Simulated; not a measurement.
# Tl8Bi7S16, a composed functional: a self-consistent calculation at fixed positions

Program: an electronic-structure code (development build), plane waves with its own PAW datasets. The cell is a crystal's, with a point defect. It was generated, and needn't be a real material.

## Input

Lengths are in Å, energies in eV and positions fractional. Keys for the starting density, mixing and convergence are left out.

```yaml
crystal:
  lattice:
    - [6.154596, 3.550171, -0.004316]
    - [-4.135235, 7.156063, -0.02164]
    - [-2.039978, -1.221109, 14.550254]
  atoms:
    - { symbol: Tl, position: [0.205632, 0.241308, 0.243877] }
    - { symbol: Tl, position: [0.243117, 0.766638, 0.241417] }
    - { symbol: Tl, position: [0.751353, 0.511637, 0.25371] }
    - { symbol: Tl, position: [0.744237, 0.257716, 0.751825] }
    - { symbol: Tl, position: [0.750564, 0.002338, 0.256326] }
    - { symbol: Tl, position: [0.751525, 0.753548, 0.759659] }
    - { symbol: Tl, position: [0.238146, 0.495446, 0.759752] }
    - { symbol: Tl, position: [0.233331, 0.99588, 0.74573] }
    - { symbol: Bi, position: [0.995728, 0.998945, 0.008108] }
    - { symbol: Bi, position: [0.018514, 0.493993, 0.004412] }
    - { symbol: Bi, position: [0.513234, 0.001514, 0.502722] }
    - { symbol: Bi, position: [0.488128, 0.761689, 0.002432] }
    - { symbol: Bi, position: [0.492916, 0.522594, 0.490325] }
    - { symbol: Bi, position: [0.509123, 0.255777, 0.996147] }
    - { symbol: Bi, position: [0.013611, 0.74395, 0.502942] }
    - { symbol: S, position: [0.637659, 0.261845, 0.397088] }
    - { symbol: S, position: [0.642424, 0.754138, 0.388332] }
    - { symbol: S, position: [0.132051, 0.258141, 0.90566] }
    - { symbol: S, position: [0.131513, 0.998018, 0.395334] }
    - { symbol: S, position: [0.124252, 0.753796, 0.888042] }
    - { symbol: S, position: [0.125318, 0.498309, 0.392907] }
    - { symbol: S, position: [0.631167, 0.016666, 0.891033] }
    - { symbol: S, position: [0.635605, 0.500835, 0.886216] }
    - { symbol: S, position: [0.368631, 0.513193, 0.114431] }
    - { symbol: S, position: [0.363525, 0.005782, 0.111404] }
    - { symbol: S, position: [0.871135, 0.510216, 0.606586] }
    - { symbol: S, position: [0.870808, 0.247093, 0.107017] }
    - { symbol: S, position: [0.870556, 0.982341, 0.609584] }
    - { symbol: S, position: [0.857501, 0.749818, 0.10115] }
    - { symbol: S, position: [0.376794, 0.245198, 0.620966] }
    - { symbol: S, position: [0.381026, 0.756787, 0.601646] }
kpoints:
  mp_grid: { grid: [3, 2, 2], shift: [0.5, 0.5, 0.5] }
magnetization:
  spin_polarized: false
scf:
  occupations: { method: methfessel_paxton, width: 0.0295 }
  lower_state_search: "off"
hamiltonian:
  pseudopotentials: { kind: paw }
  xc:
    exchange: { pbe: { weight: 1.0, kappa: 1.14, mu: 0.122 } }
    correlation: pbesol
total_charge: 1
basis:
  ecutwfc: 420
```

## Result

- Free energy: -190244.8526 eV per cell, -6136.9307 eV per atom (its zero depends on the PAW datasets)
- Energy extrapolated to zero smearing: -190244.8524 eV per cell
- Valence electrons: 304
- k-points at the start of the run: 6
- Spin: not polarised

Electrons near each atom are the smooth valence density's integral over a sphere (radii in Å: Tl 1.40, Bi 1.40, S 1.32). The spheres may overlap, only waves up to 11 Å⁻¹ are summed, and the values aren't ionic charges.

| Atom | Electrons |
|---|---|
| Tl 1 | 11.14 |
| Tl 2 | 11.14 |
| Tl 3 | 11.13 |
| Tl 4 | 11.11 |
| Tl 5 | 11.13 |
| Tl 6 | 11.14 |
| Tl 7 | 11.13 |
| Tl 8 | 11.13 |
| Bi 9 | 12.64 |
| Bi 10 | 12.65 |
| Bi 11 | 12.58 |
| Bi 12 | 12.60 |
| Bi 13 | 12.60 |
| Bi 14 | 12.62 |
| Bi 15 | 12.62 |
| S 16 | 5.06 |
| S 17 | 5.19 |
| S 18 | 5.23 |
| S 19 | 5.07 |
| S 20 | 5.17 |
| S 21 | 5.10 |
| S 22 | 5.18 |
| S 23 | 5.15 |
| S 24 | 5.17 |
| S 25 | 5.19 |
| S 26 | 5.06 |
| S 27 | 5.22 |
| S 28 | 5.11 |
| S 29 | 5.20 |
| S 30 | 5.04 |
| S 31 | 5.22 |

Long-wave Fourier components of the smooth valence density, as its integral over the cell times exp(-iG·r), in electrons:

| h k l | d, Å | Re | Im |
|---|---|---|---|
| 0 0 1 | 14.549 | 16.1 | -1.18 |
| 0 1 0 | 8.265 | 1.74 | 15.9 |
| 0 0 2 | 7.274 | 18.1 | 0.38 |
| 0 1 -1 | 7.202 | -1.29 | -14.6 |
| 0 1 1 | 7.170 | 0.81 | -16.8 |
| 1 0 0 | 7.011 | -7.03 | -0.25 |
| 1 0 -1 | 6.758 | 13.3 | 0.18 |
| 1 0 1 | 5.951 | 12.1 | -5.02 |
| 1 0 -2 | 5.514 | -10.4 | 0.79 |
| 0 1 -2 | 5.475 | -2.20 | 17.4 |
| 0 1 2 | 5.446 | 0.32 | 7.56 |
| 1 -1 0 | 5.351 | -2.24 | -7.87 |
| 1 1 0 | 5.342 | 0.94 | 9.21 |
| 1 1 -1 | 5.234 | 6.59 | -8.36 |

This state isn't known to be the ground state.
